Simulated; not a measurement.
# GeNCa3, a composed functional: a self-consistent calculation at fixed positions

Program: an electronic-structure code (development build), plane waves with its own PAW datasets. The cell is a known structure type with other elements put in, at an estimated volume. It was generated, and needn't be a real material.

## Input

Lengths are in Å, energies in eV and positions fractional. Keys for the starting density, mixing and convergence are left out.

```yaml
crystal:
  lattice:
    - [4.64242, 0.0, 0.0]
    - [0.0, 4.64242, 0.0]
    - [0.0, 0.0, 4.64242]
  atoms:
    - { symbol: Ge, position: [0.5, 0.5, 0.5] }
    - { symbol: "N", position: [0.0, 0.0, 0.0] }
    - { symbol: Ca, position: [0.0, 0.5, 0.5] }
    - { symbol: Ca, position: [0.5, 0.0, 0.5] }
    - { symbol: Ca, position: [0.5, 0.5, 0.0] }
kpoints:
  mp_grid: { grid: [4, 4, 4], shift: [0.0, 0.0, 0.0] }
magnetization:
  spin_polarized: false
scf:
  occupations: { method: fermi_dirac }
  lower_state_search: "off"
hamiltonian:
  pseudopotentials: { kind: paw }
  xc: { exchange: r2scan, correlation: pbesol }
basis:
  ecutwfc: 500
```

## Result

- Free energy: -10161.7197 eV per cell, -2032.3439 eV per atom (its zero depends on the PAW datasets)
- Energy extrapolated to zero smearing: -10161.6796 eV per cell
- Valence electrons: 49
- k-points at the start of the run: 10
- Spin: not polarised

Electrons near each atom are the smooth valence density's integral over a sphere (radii in Å: Ge 1.40, N 1.02, Ca 1.40). The spheres may overlap, only waves up to 11 Å⁻¹ are summed, and the values aren't ionic charges.

| Atom | Electrons |
|---|---|
| Ge 1 | 14.26 |
| N 2 | 4.37 |
| Ca 3 | 8.89 |
| Ca 4 | 8.89 |
| Ca 5 | 8.89 |

Long-wave Fourier components of the smooth valence density, as its integral over the cell times exp(-iG·r), in electrons:

| h k l | d, Å | Re | Im |
|---|---|---|---|
| 0 0 1 | 4.642 | -15.1 | 0.00 |
| 0 1 0 | 4.642 | -15.1 | 0.00 |
| 1 0 0 | 4.642 | -15.1 | 0.00 |
| 0 1 1 | 3.283 | 8.24 | 0.00 |
| 0 1 -1 | 3.283 | 8.24 | 0.00 |
| 1 0 1 | 3.283 | 8.24 | 0.00 |
| 1 0 -1 | 3.283 | 8.24 | 0.00 |
| 1 1 0 | 3.283 | 8.24 | 0.00 |
| 1 -1 0 | 3.283 | 8.24 | 0.00 |
| 1 1 1 | 2.680 | 9.24 | 0.00 |
| 1 1 -1 | 2.680 | 9.24 | 0.00 |
| 1 -1 1 | 2.680 | 9.24 | 0.00 |
| 1 -1 -1 | 2.680 | 9.24 | 0.00 |
| 0 0 2 | 2.321 | 23.8 | 0.00 |

This state isn't known to be the ground state.
